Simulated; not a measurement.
# Pd2LaAl3, PBE: a self-consistent calculation at fixed positions

Program: an electronic-structure code (development build), plane waves with its own PAW datasets. The cell is a slab in vacuum. It was generated, and needn't be a real material.

## Input

Lengths are in Å, energies in eV and positions fractional. Keys for the starting density, mixing and convergence are left out.

```yaml
crystal:
  lattice:
    - [4.054419, 0.0, 0.0]
    - [-0.038391, 5.243233, 0.0]
    - [0.0, 0.0, 16.160464]
  atoms:
    - { symbol: Pd, position: [0.032714, 0.09084, 0.245884] }
    - { symbol: Pd, position: [0.032434, 0.583352, 0.143138] }
    - { symbol: La, position: [0.03845, 0.123024, 0.048743] }
    - { symbol: Al, position: [0.512645, 0.578547, 0.043248] }
    - { symbol: Al, position: [0.511162, 0.3411, 0.199369] }
    - { symbol: Al, position: [0.47294, 0.814301, 0.185914] }
kpoints:
  mp_grid: { grid: [5, 4, 1], shift: [0.5, 0.5, 0.0] }
magnetization:
  spin_polarized: false
scf:
  occupations: { method: fermi_dirac }
  lower_state_search: "off"
hamiltonian:
  pseudopotentials: { kind: paw }
  xc: pbe
basis:
  ecutwfc: 420
```

## Result

- Free energy: -21808.9710 eV per cell, -3634.8285 eV per atom (its zero depends on the PAW datasets)
- Energy extrapolated to zero smearing: -21808.8842 eV per cell
- Valence electrons: 56
- k-points at the start of the run: 10
- Spin: not polarised

Electrons near each atom are the smooth valence density's integral over a sphere (radii in Å: Pd 1.40, La 1.40, Al 1.40). The spheres may overlap, only waves up to 11 Å⁻¹ are summed, and the values aren't ionic charges.

| Atom | Electrons |
|---|---|
| Pd 1 | 17.28 |
| Pd 2 | 17.66 |
| La 3 | 8.25 |
| Al 4 | 2.14 |
| Al 5 | 2.35 |
| Al 6 | 2.48 |

Long-wave Fourier components of the smooth valence density, as the integral over the cell of the density times exp(-iG·r), in electrons:

| h k l | d, Å | Re | Im |
|---|---|---|---|
| 0 0 1 | 16.160 | 26.2 | -40.8 |
| 0 0 2 | 8.080 | -14.6 | -27.2 |
| 0 0 3 | 5.387 | -12.7 | 2.89 |
| 0 1 0 | 5.243 | 2.99 | -4.83 |
| 0 1 1 | 4.987 | -8.03 | -2.79 |
| 0 1 -1 | 4.987 | -0.96 | 4.09 |
| 0 1 2 | 4.398 | -1.99 | 12.6 |
| 0 1 -2 | 4.398 | -11.0 | -6.37 |
| 1 0 0 | 4.054 | 29.6 | -7.23 |
| 0 0 4 | 4.040 | 4.12 | 3.15 |
| 1 0 1 | 3.932 | 6.56 | -26.6 |
| 1 0 -1 | 3.932 | 17.8 | 20.4 |
| 0 1 3 | 3.757 | 19.0 | 5.97 |
| 0 1 -3 | 3.757 | 3.81 | -21.3 |

This state isn't known to be the ground state.
